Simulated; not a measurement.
# Ti2Fe2O6, PBE +U: a self-consistent calculation at fixed positions

Program: an electronic-structure code (development build), plane waves with its own PAW datasets. The cell is a known structure type with other elements put in, at an estimated volume. It was generated, and needn't be a real material.

## Input

Lengths are in Å, energies in eV and positions fractional. Keys for the starting density, mixing and convergence are left out.

```yaml
crystal:
  lattice:
    - [2.56336491, 4.43987127, 0.0]
    - [-2.56336491, 4.43987127, 0.0]
    - [0.0, -2.95991418, 4.6839256]
  atoms:
    - { symbol: Ti, position: [0.3506, 0.3506, 0.0518], spin: -1.0 }
    - { symbol: Ti, position: [0.6494, 0.6494, 0.9482], spin: -1.0 }
    - { symbol: Fe, position: [0.1445, 0.1445, 0.4335], spin: 4.0 }
    - { symbol: Fe, position: [0.8555, 0.8555, 0.5665], spin: 4.0 }
    - { symbol: O, position: [0.5606, 0.9482, 0.7365] }
    - { symbol: O, position: [0.2277, 0.5606, 0.7365] }
    - { symbol: O, position: [0.9482, 0.2277, 0.7365] }
    - { symbol: O, position: [0.4394, 0.0518, 0.2635] }
    - { symbol: O, position: [0.7723, 0.4394, 0.2635] }
    - { symbol: O, position: [0.0518, 0.7723, 0.2635] }
kpoints:
  mp_grid: { grid: [4, 4, 4], shift: [0.0, 0.0, 0.5] }
magnetization:
  spin_polarized: true
scf:
  occupations: { method: fermi_dirac }
hamiltonian:
  pseudopotentials: { kind: paw }
  xc: pbe
  hubbard:
    projectors: all-electron-ortho-atomic
    sites:
      - { species: Fe, l: d, u_eff: 3.06 }
      - { species: Ti, l: d, u_eff: 3.74 }
basis:
  ecutwfc: 420
```

## Result

- Free energy: -17361.8941 eV per cell, -1736.1894 eV per atom (its zero depends on the PAW datasets)
- Energy extrapolated to zero smearing: -17361.8935 eV per cell
- Valence electrons: 92
- k-points at the start of the run: 32 (the crystal's symmetry wasn't imposed)
- Spin: collinear
- Total spin moment of the cell: about 8.0 μB

Electrons near each atom are the smooth valence density's integral over a sphere (radii in Å: Ti 1.40, Fe 1.40, O 0.95). The spheres may overlap, only waves up to 11 Å⁻¹ are summed, and the values aren't ionic charges. The spin moments are the program's own, from other spheres that don't overlap.

| Atom | Electrons | Spin moment, μB |
|---|---|---|
| Ti 1 | 11.05 | -0.64 |
| Ti 2 | 11.05 | -0.64 |
| Fe 3 | 16.12 | 3.75 |
| Fe 4 | 16.12 | 3.75 |
| O 5 | 5.76 | 0.19 |
| O 6 | 5.76 | 0.19 |
| O 7 | 5.76 | 0.20 |
| O 8 | 5.76 | 0.19 |
| O 9 | 5.76 | 0.20 |
| O 10 | 5.77 | 0.19 |

Long-wave Fourier components of the smooth valence density, as its integral over the cell times exp(-iG·r), in electrons:

| h k l | d, Å | Re | Im |
|---|---|---|---|
| 0 0 1 | 4.684 | -9.62 | 0.00 |
| 0 1 0 | 4.234 | 7.21 | -0.01 |
| 1 0 0 | 4.234 | 7.18 | 0.04 |
| 1 1 -1 | 4.234 | 7.20 | 0.03 |
| 0 1 -1 | 3.753 | -14.2 | 0.04 |
| 1 0 -1 | 3.753 | -14.2 | -0.07 |
| 1 1 0 | 3.753 | -14.2 | -0.03 |
| 0 1 1 | 2.755 | -27.3 | -0.04 |
| 1 0 1 | 2.755 | -27.3 | 0.10 |
| 1 1 -2 | 2.755 | -27.3 | 0.07 |
| 1 -1 0 | 2.563 | 21.3 | -0.01 |
| 1 2 -1 | 2.563 | 21.2 | 0.00 |
| 2 1 -1 | 2.563 | 21.3 | -0.01 |
| 0 1 -2 | 2.375 | -3.90 | 0.07 |

This state isn't known to be the ground state.
